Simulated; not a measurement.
# Ag2Hg2As2S6, PBE: a self-consistent calculation at fixed positions

Program: an electronic-structure code (development build), plane waves with its own PAW datasets. The cell is strained, with displaced atoms. It was generated, and needn't be a real material.

## Input

Lengths are in Å, energies in eV and positions fractional. Keys for the starting density, mixing and convergence are left out.

```yaml
crystal:
  lattice:
    - [-7.611287, -0.140628, 0.046575]
    - [-1.510817, -5.280851, 2.59132]
    - [-1.305569, 5.566156, 3.223203]
  atoms:
    - { symbol: Ag, position: [0.754927, 0.998957, 0.049399] }
    - { symbol: Ag, position: [0.244547, 0.014591, 0.970425] }
    - { symbol: Hg, position: [0.197581, 0.723625, 0.34261] }
    - { symbol: Hg, position: [0.692722, 0.346013, 0.733094] }
    - { symbol: As, position: [0.690881, 0.711948, 0.379013] }
    - { symbol: As, position: [0.19197, 0.41914, 0.679158] }
    - { symbol: S, position: [0.589331, 0.407985, 0.439092] }
    - { symbol: S, position: [0.046445, 0.484511, 0.44337] }
    - { symbol: S, position: [0.016367, 0.21674, 0.764298] }
    - { symbol: S, position: [0.522055, 0.775247, 0.175822] }
    - { symbol: S, position: [0.57343, 0.003189, 0.718091] }
    - { symbol: S, position: [0.044392, 0.797739, 0.038106] }
kpoints:
  mp_grid: { grid: [3, 4, 4], shift: [0.5, 0.5, 0.0] }
magnetization:
  spin_polarized: false
scf:
  occupations: { method: fermi_dirac }
  lower_state_search: "off"
hamiltonian:
  pseudopotentials: { kind: paw }
  xc: pbe
basis:
  ecutwfc: 420
```

## Result

- Free energy: -57929.9981 eV per cell, -4827.4998 eV per atom (its zero depends on the PAW datasets)
- Energy extrapolated to zero smearing: -57929.9977 eV per cell
- Valence electrons: 144
- k-points at the start of the run: 24
- Spin: not polarised

Electrons near each atom are the smooth valence density's integral over a sphere (radii in Å: Ag 1.40, Hg 1.40, As 1.40, S 1.32). The spheres may overlap, only waves up to 11 Å⁻¹ are summed, and the values aren't ionic charges.

| Atom | Electrons |
|---|---|
| Ag 1 | 18.31 |
| Ag 2 | 18.03 |
| Hg 3 | 18.65 |
| Hg 4 | 18.78 |
| As 5 | 14.88 |
| As 6 | 14.46 |
| S 7 | 5.50 |
| S 8 | 5.50 |
| S 9 | 5.47 |
| S 10 | 5.51 |
| S 11 | 5.89 |
| S 12 | 5.76 |

Long-wave Fourier components of the smooth valence density, as the integral over the cell of the density times exp(-iG·r), in electrons:

| h k l | d, Å | Re | Im |
|---|---|---|---|
| 1 0 0 | 6.811 | 1.50 | 2.05 |
| 0 1 -1 | 5.393 | -0.84 | 2.98 |
| 0 0 1 | 5.351 | 3.28 | 3.99 |
| 1 0 1 | 5.263 | 0.39 | 0.93 |
| 1 1 0 | 5.066 | 7.85 | 2.77 |
| 0 1 0 | 4.857 | 5.26 | 8.68 |
| 1 1 -1 | 4.414 | -1.87 | -1.66 |
| 1 -1 1 | 4.064 | 9.75 | -7.80 |
| 1 0 -1 | 3.607 | 4.04 | 0.80 |
| 2 1 0 | 3.566 | -6.51 | 12.2 |
| 2 0 1 | 3.527 | -6.03 | 15.7 |
| 2 0 0 | 3.406 | -49.8 | -42.1 |
| 1 -1 0 | 3.353 | -10.1 | 1.18 |
| 0 1 -2 | 3.224 | 52.5 | 14.5 |

This state isn't known to be the ground state.
